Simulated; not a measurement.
# VRh2Sn, r2SCAN: a self-consistent calculation at fixed positions

Program: an electronic-structure code (development build), plane waves with its own PAW datasets. The cell is strained, with displaced atoms. It was generated, and needn't be a real material.

## Input

Lengths are in Å, energies in eV and positions fractional. Keys for the starting density, mixing and convergence are left out.

```yaml
crystal:
  lattice:
    - [-0.023412, 3.231199, 3.135793]
    - [3.155861, 0.055927, 3.056455]
    - [3.094477, 3.090477, 0.117311]
  atoms:
    - { symbol: V, position: [0.50638, 0.489926, 0.524191] }
    - { symbol: Rh, position: [0.253315, 0.247472, 0.223148] }
    - { symbol: Rh, position: [0.72746, 0.781004, 0.744632] }
    - { symbol: Sn, position: [0.986049, 0.003408, 0.996064] }
kpoints:
  mp_grid: { grid: [5, 5, 5], shift: [0.0, 0.5, 0.5] }
magnetization:
  spin_polarized: false
scf:
  occupations: { method: fermi_dirac }
  lower_state_search: "off"
hamiltonian:
  pseudopotentials: { kind: paw }
  xc: r2scan
basis:
  ecutwfc: 500
```

## Result

- Free energy: -21787.3998 eV per cell, -5446.8500 eV per atom (its zero depends on the PAW datasets)
- Energy extrapolated to zero smearing: -21787.3093 eV per cell
- Valence electrons: 61
- k-points at the start of the run: 63
- Spin: not polarised

Electrons near each atom are the smooth valence density's integral over a sphere (radii in Å: V 1.40, Rh 1.40, Sn 1.40). The spheres may overlap, only waves up to 11 Å⁻¹ are summed, and the values aren't ionic charges.

| Atom | Electrons |
|---|---|
| V 1 | 12.28 |
| Rh 2 | 16.55 |
| Rh 3 | 16.53 |
| Sn 4 | 12.61 |

Long-wave Fourier components of the smooth valence density, as its integral over the cell times exp(-iG·r), in electrons:

| h k l | d, Å | Re | Im |
|---|---|---|---|
| 1 0 0 | 3.674 | -1.99 | 1.10 |
| 1 1 1 | 3.639 | -2.18 | 1.91 |
| 0 1 0 | 3.549 | 2.60 | -1.01 |
| 0 0 1 | 3.457 | 1.70 | 1.78 |
| 0 1 1 | 3.136 | -4.97 | -1.01 |
| 1 0 1 | 3.127 | -5.18 | -4.32 |
| 1 1 0 | 3.033 | -5.15 | 1.39 |
| 2 1 1 | 2.250 | 28.0 | 2.08 |
| 1 -1 0 | 2.245 | 27.7 | 2.30 |
| 1 2 1 | 2.195 | 27.1 | -0.27 |
| 1 1 2 | 2.184 | 26.5 | 1.53 |
| 1 0 -1 | 2.165 | 26.7 | 0.44 |
| 0 1 -1 | 2.111 | 25.6 | -1.72 |
| 2 0 1 | 1.928 | 0.75 | 2.52 |

This state isn't known to be the ground state.
